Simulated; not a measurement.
# P2Tl2O8, PBE: a self-consistent calculation at fixed positions

Program: an electronic-structure code (development build), plane waves with its own PAW datasets. The cell is strained, with displaced atoms. It was generated, and needn't be a real material.

## Input

Lengths are in Å, energies in eV and positions fractional. Keys for the starting density, mixing and convergence are left out.

```yaml
crystal:
  lattice:
    - [2.750073, 4.041014, -0.017474]
    - [2.658304, -3.979205, 0.039893]
    - [-0.029383, 0.050642, -6.867291]
  atoms:
    - { symbol: P, position: [0.355475, 0.637566, 0.747282] }
    - { symbol: P, position: [0.647255, 0.354495, 0.253522] }
    - { symbol: Tl, position: [0.020544, 0.010303, 0.996236] }
    - { symbol: Tl, position: [0.992733, 0.99154, 0.494038] }
    - { symbol: O, position: [0.701068, 0.760755, 0.753551] }
    - { symbol: O, position: [0.29588, 0.225587, 0.243791] }
    - { symbol: O, position: [0.758564, 0.712698, 0.252724] }
    - { symbol: O, position: [0.241106, 0.294883, 0.749902] }
    - { symbol: O, position: [0.254084, 0.759273, 0.934843] }
    - { symbol: O, position: [0.758456, 0.243673, 0.430601] }
    - { symbol: O, position: [0.750491, 0.249662, 0.070452] }
    - { symbol: O, position: [0.256837, 0.747985, 0.569838] }
kpoints:
  mp_grid: { grid: [4, 4, 3], shift: [0.5, 0.5, 0.5] }
magnetization:
  spin_polarized: false
scf:
  occupations: { method: fermi_dirac }
  lower_state_search: "off"
hamiltonian:
  pseudopotentials: { kind: paw }
  xc: pbe
basis:
  ecutwfc: 420
```

## Result

- Free energy: -28936.8965 eV per cell, -2411.4080 eV per atom (its zero depends on the PAW datasets)
- Energy extrapolated to zero smearing: -28936.8965 eV per cell
- Valence electrons: 84
- k-points at the start of the run: 24
- Spin: not polarised

Electrons near each atom are the smooth valence density's integral over a sphere (radii in Å: P 1.39, Tl 1.40, O 0.95). The spheres may overlap, only waves up to 11 Å⁻¹ are summed, and the values aren't ionic charges.

| Atom | Electrons |
|---|---|
| P 1 | 9.89 |
| P 2 | 9.55 |
| Tl 3 | 11.50 |
| Tl 4 | 11.45 |
| O 5 | 5.87 |
| O 6 | 5.87 |
| O 7 | 5.86 |
| O 8 | 5.94 |
| O 9 | 5.93 |
| O 10 | 5.96 |
| O 11 | 5.95 |
| O 12 | 5.96 |

Long-wave Fourier components of the smooth valence density, as its integral over the cell times exp(-iG·r), in electrons:

| h k l | d, Å | Re | Im |
|---|---|---|---|
| 0 0 1 | 6.867 | 0.18 | -0.30 |
| 1 0 0 | 4.532 | 12.5 | -0.76 |
| 0 1 0 | 4.436 | 13.9 | -0.05 |
| 1 -1 0 | 4.009 | 14.6 | -0.02 |
| 1 0 1 | 3.784 | 12.3 | -2.18 |
| 1 0 -1 | 3.780 | -12.7 | -1.17 |
| 0 1 -1 | 3.752 | 12.4 | -0.21 |
| 0 1 1 | 3.700 | -11.7 | -1.92 |
| 1 -1 1 | 3.484 | -10.4 | -1.02 |
| 1 -1 -1 | 3.440 | 10.5 | -1.46 |
| 0 0 2 | 3.433 | 4.79 | 0.70 |
| 1 0 2 | 2.738 | 15.0 | 0.34 |
| 0 1 -2 | 2.735 | 15.9 | -0.96 |
| 1 0 -2 | 2.735 | 16.7 | -1.73 |

This state isn't known to be the ground state.
